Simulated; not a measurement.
# RuCo, a composed functional: a self-consistent calculation at fixed positions

Program: an electronic-structure code (development build), plane waves with its own PAW datasets. The cell is a known structure type with other elements put in, then strained and with its atoms displaced. It was generated, and needn't be a real material.

## Input

Lengths are in Å, energies in eV and positions fractional. Keys for the starting density, mixing and convergence are left out.

```yaml
crystal:
  lattice:
    - [2.98123, -0.065623, 0.001671]
    - [-0.065623, 2.829461, -0.08642]
    - [0.001671, -0.08642, 2.891127]
  atoms:
    - { symbol: Ru, position: [0.998401, 0.005078, 0.021119] }
    - { symbol: Co, position: [0.486382, 0.509386, 0.50862] }
kpoints:
  mp_grid: { grid: [6, 6, 6], shift: [0.5, 0.0, 0.5] }
magnetization:
  spin_polarized: false
scf:
  occupations: { method: fermi_dirac }
  lower_state_search: "off"
hamiltonian:
  pseudopotentials: { kind: paw }
  xc: { exchange: { rpw86: 0.65, pbe: 0.35 }, correlation: pbe }
basis:
  ecutwfc: 420
```

## Result

- Free energy: -11048.8249 eV per cell, -5524.4125 eV per atom (its zero depends on the PAW datasets)
- Energy extrapolated to zero smearing: -11048.7503 eV per cell
- Valence electrons: 33
- k-points at the start of the run: 108
- Spin: not polarised

Electrons near each atom are the smooth valence density's integral over a sphere (radii in Å: Ru 1.40, Co 1.39). The spheres may overlap, only waves up to 11 Å⁻¹ are summed, and the values aren't ionic charges.

| Atom | Electrons |
|---|---|
| Ru 1 | 15.41 |
| Co 2 | 17.17 |

Long-wave Fourier components of the smooth valence density, as its integral over the cell times exp(-iG·r), in electrons:

| h k l | d, Å | Re | Im |
|---|---|---|---|
| 1 0 0 | 2.979 | -2.95 | -0.98 |
| 0 0 1 | 2.887 | -3.14 | -0.57 |
| 0 1 0 | 2.824 | -3.11 | 0.43 |
| 1 -1 0 | 2.097 | 16.0 | 1.69 |
| 0 1 -1 | 2.082 | 16.0 | 0.57 |
| 1 0 -1 | 2.074 | 15.8 | 2.24 |
| 1 0 1 | 2.072 | 15.9 | -0.43 |
| 1 1 0 | 2.005 | 15.3 | 0.13 |
| 0 1 1 | 1.960 | 14.8 | -1.96 |
| 1 -1 1 | 1.734 | -3.92 | -1.15 |
| 1 1 -1 | 1.681 | -3.95 | -0.20 |
| 1 -1 -1 | 1.662 | -3.85 | -0.87 |
| 1 1 1 | 1.614 | -4.00 | -0.36 |
| 2 0 0 | 1.490 | 9.95 | 1.26 |

This state isn't known to be the ground state.
